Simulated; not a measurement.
# Nb2C8Sm2, r2SCAN: a self-consistent calculation at fixed positions

Program: an electronic-structure code (development build), plane waves with its own PAW datasets. The cell is a known structure type with other elements put in, at an estimated volume. It was generated, and needn't be a real material.

## Input

Lengths are in Å, energies in eV and positions fractional. Keys for the starting density, mixing and convergence are left out.

```yaml
crystal:
  lattice:
    - [3.571296, 5.56929, 0.0]
    - [3.571296, -5.56929, 0.0]
    - [3.373847, 0.0, -3.869965]
  atoms:
    - { symbol: Nb, position: [0.10545, 0.89455, 0.75] }
    - { symbol: Nb, position: [0.89455, 0.10545, 0.25] }
    - { symbol: C, position: [0.7884, 0.7234, 0.2032] }
    - { symbol: C, position: [0.2766, 0.2116, 0.2968] }
    - { symbol: C, position: [0.2116, 0.2766, 0.7968] }
    - { symbol: C, position: [0.7234, 0.7884, 0.7032] }
    - { symbol: C, position: [0.0534, 0.6358, 0.6583] }
    - { symbol: C, position: [0.3642, 0.9466, 0.8417] }
    - { symbol: C, position: [0.9466, 0.3642, 0.3417] }
    - { symbol: C, position: [0.6358, 0.0534, 0.1583] }
    - { symbol: Sm, position: [0.62886, 0.37114, 0.75] }
    - { symbol: Sm, position: [0.37114, 0.62886, 0.25] }
kpoints:
  mp_grid: { grid: [4, 4, 5], shift: [0.5, 0.5, 0.5] }
magnetization:
  spin_polarized: false
scf:
  occupations: { method: fermi_dirac, width: 0.018 }
  lower_state_search: standard
hamiltonian:
  pseudopotentials: { kind: paw }
  xc: r2scan
basis:
  ecutwfc: 500
```

## Result

- Free energy: -27625.6245 eV per cell, -2302.1354 eV per atom (its zero depends on the PAW datasets)
- Energy extrapolated to zero smearing: -27625.6195 eV per cell
- Valence electrons: 90
- k-points at the start of the run: 26
- Spin: not polarised

Electrons near each atom are the smooth valence density's integral over a sphere (radii in Å: Nb 1.40, C 1.06, Sm 1.40). The spheres may overlap, only waves up to 11 Å⁻¹ are summed, and the values aren't ionic charges.

| Atom | Electrons |
|---|---|
| Nb 1 | 12.64 |
| Nb 2 | 12.64 |
| C 3 | 3.67 |
| C 4 | 3.67 |
| C 5 | 3.67 |
| C 6 | 3.67 |
| C 7 | 3.72 |
| C 8 | 3.72 |
| C 9 | 3.72 |
| C 10 | 3.72 |
| Sm 11 | 14.05 |
| Sm 12 | 14.05 |

Long-wave Fourier components of the smooth valence density, as its integral over the cell times exp(-iG·r), in electrons:

| h k l | d, Å | Re | Im |
|---|---|---|---|
| 1 -1 0 | 5.569 | 4.45 | 0.00 |
| 0 1 0 | 4.847 | 1.01 | 0.00 |
| 1 0 0 | 4.847 | 1.01 | 0.00 |
| 0 1 1 | 4.650 | 4.56 | 0.00 |
| 1 0 1 | 4.650 | -4.56 | 0.00 |
| 1 -1 1 | 3.178 | 32.6 | 0.00 |
| 1 -1 -1 | 3.178 | -32.6 | 0.00 |
| 1 -2 0 | 3.057 | 4.09 | 0.00 |
| 2 -1 0 | 3.057 | 4.09 | 0.00 |
| 1 -2 -1 | 3.005 | -2.51 | 0.00 |
| 2 -1 1 | 3.005 | 2.51 | 0.00 |
| 0 2 1 | 3.003 | -30.3 | 0.00 |
| 2 0 1 | 3.003 | 30.3 | 0.00 |
| 2 -2 0 | 2.785 | -16.8 | 0.00 |

This state isn't known to be the ground state.
